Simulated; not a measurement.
# Eu12Ge12Pt12, a composed functional: a self-consistent calculation at fixed positions

Program: an electronic-structure code (development build), plane waves with its own PAW datasets. The cell is a slab in vacuum. It was generated, and needn't be a real material.

## Input

Lengths are in Å, energies in eV and positions fractional. Keys for the starting density, mixing and convergence are left out.

```yaml
crystal:
  lattice:
    - [6.805644, 0.0, 0.0]
    - [0.027559, -6.675867, 0.0]
    - [0.0, 0.0, 30.654619]
  atoms:
    - { symbol: Eu, position: [0.163763, 0.142424, 0.125072] }
    - { symbol: Eu, position: [0.114493, 0.166436, 0.334314] }
    - { symbol: Eu, position: [0.16405, 0.122106, 0.550633] }
    - { symbol: Eu, position: [0.369669, 0.890102, 0.021516] }
    - { symbol: Eu, position: [0.378426, 0.882885, 0.234797] }
    - { symbol: Eu, position: [0.404802, 0.855058, 0.44682] }
    - { symbol: Eu, position: [0.660037, 0.36796, 0.190554] }
    - { symbol: Eu, position: [0.656815, 0.387831, 0.387688] }
    - { symbol: Eu, position: [0.666409, 0.398193, 0.61214] }
    - { symbol: Eu, position: [0.860301, 0.630582, 0.078509] }
    - { symbol: Eu, position: [0.894504, 0.64745, 0.297794] }
    - { symbol: Eu, position: [0.85814, 0.661018, 0.504354] }
    - { symbol: Ge, position: [0.868297, 0.835178, 0.197418] }
    - { symbol: Ge, position: [0.884579, 0.831173, 0.401456] }
    - { symbol: Ge, position: [0.876035, 0.812917, 0.603275] }
    - { symbol: Ge, position: [0.666105, 0.143867, 0.095532] }
    - { symbol: Ge, position: [0.715888, 0.146044, 0.295641] }
    - { symbol: Ge, position: [0.674272, 0.182154, 0.506567] }
    - { symbol: Ge, position: [0.336028, 0.663793, 0.126452] }
    - { symbol: Ge, position: [0.363295, 0.677281, 0.321599] }
    - { symbol: Ge, position: [0.357718, 0.666178, 0.543447] }
    - { symbol: Ge, position: [0.159216, 0.329246, 0.018587] }
    - { symbol: Ge, position: [0.186016, 0.333324, 0.224805] }
    - { symbol: Ge, position: [0.194045, 0.329689, 0.431422] }
    - { symbol: Pt, position: [0.436857, 0.43461, 0.077107] }
    - { symbol: Pt, position: [0.42076, 0.442087, 0.278752] }
    - { symbol: Pt, position: [0.449232, 0.434016, 0.486527] }
    - { symbol: Pt, position: [0.081138, 0.606253, 0.175565] }
    - { symbol: Pt, position: [0.117683, 0.582208, 0.386089] }
    - { symbol: Pt, position: [0.122661, 0.622542, 0.591999] }
    - { symbol: Pt, position: [0.919396, 0.082261, 0.031177] }
    - { symbol: Pt, position: [0.947019, 0.074364, 0.242692] }
    - { symbol: Pt, position: [0.954996, 0.074855, 0.457529] }
    - { symbol: Pt, position: [0.578152, 0.916838, 0.137379] }
    - { symbol: Pt, position: [0.577576, 0.907581, 0.35023] }
    - { symbol: Pt, position: [0.604456, 0.932053, 0.567035] }
kpoints:
  mp_grid: { grid: [3, 3, 1], shift: [0.5, 0.5, 0.0] }
magnetization:
  spin_polarized: false
scf:
  occupations: { method: fermi_dirac }
  lower_state_search: "off"
hamiltonian:
  pseudopotentials: { kind: paw }
  xc: { exchange: { slater: 0.73, b88: 0.27 }, correlation: lda }
basis:
  ecutwfc: 420
```

## Result

- Free energy: -302969.4572 eV per cell, -8415.8183 eV per atom (its zero depends on the PAW datasets)
- Energy extrapolated to zero smearing: -302963.8942 eV per cell
- Valence electrons: 588
- k-points at the start of the run: 5
- Spin: not polarised

Electrons near each atom are the smooth valence density's integral over a sphere (radii in Å: Eu 1.40, Ge 1.40, Pt 1.40). The spheres may overlap, only waves up to 11 Å⁻¹ are summed, and the values aren't ionic charges.

| Atom | Electrons |
|---|---|
| Eu 1 | 14.67 |
| Eu 2 | 14.73 |
| Eu 3 | 14.65 |
| Eu 4 | 14.66 |
| Eu 5 | 14.69 |
| Eu 6 | 14.67 |
| Eu 7 | 14.67 |
| Eu 8 | 14.65 |
| Eu 9 | 14.67 |
| Eu 10 | 14.64 |
| Eu 11 | 14.71 |
| Eu 12 | 14.70 |
| Ge 13 | 13.60 |
| Ge 14 | 13.17 |
| Ge 15 | 13.57 |
| Ge 16 | 13.56 |
| Ge 17 | 13.18 |
| Ge 18 | 13.11 |
| Ge 19 | 13.50 |
| Ge 20 | 13.80 |
| Ge 21 | 13.41 |
| Ge 22 | 12.88 |
| Ge 23 | 13.19 |
| Ge 24 | 13.28 |
| Pt 25 | 17.08 |
| Pt 26 | 17.30 |
| Pt 27 | 17.14 |
| Pt 28 | 17.27 |
| Pt 29 | 17.20 |
| Pt 30 | 17.29 |
| Pt 31 | 16.89 |
| Pt 32 | 17.36 |
| Pt 33 | 17.05 |
| Pt 34 | 17.34 |
| Pt 35 | 17.06 |
| Pt 36 | 17.07 |

Long-wave Fourier components of the smooth valence density, as the integral over the cell of the density times exp(-iG·r), in electrons:

| h k l | d, Å | Re | Im |
|---|---|---|---|
| 0 0 1 | 30.655 | -107 | -251 |
| 0 0 2 | 15.327 | 67.2 | -79.5 |
| 0 0 3 | 10.218 | -28.7 | -2.51 |
| 0 0 4 | 7.664 | -5.46 | -75.8 |
| 1 0 0 | 6.806 | 3.05 | -4.73 |
| 0 1 0 | 6.676 | 2.30 | 16.0 |
| 1 0 1 | 6.644 | -11.3 | -17.0 |
| 1 0 -1 | 6.644 | 11.2 | -16.0 |
| 0 1 1 | 6.523 | 9.48 | -28.4 |
| 0 1 -1 | 6.523 | 17.8 | -22.2 |
| 1 0 2 | 6.220 | 2.23 | 0.11 |
| 1 0 -2 | 6.220 | -15.6 | -14.9 |
| 0 0 5 | 6.131 | 22.2 | -6.10 |
| 0 1 2 | 6.120 | 23.1 | -5.09 |

This state isn't known to be the ground state. Spin polarisation was switched off, and a magnetic state may lie much lower.
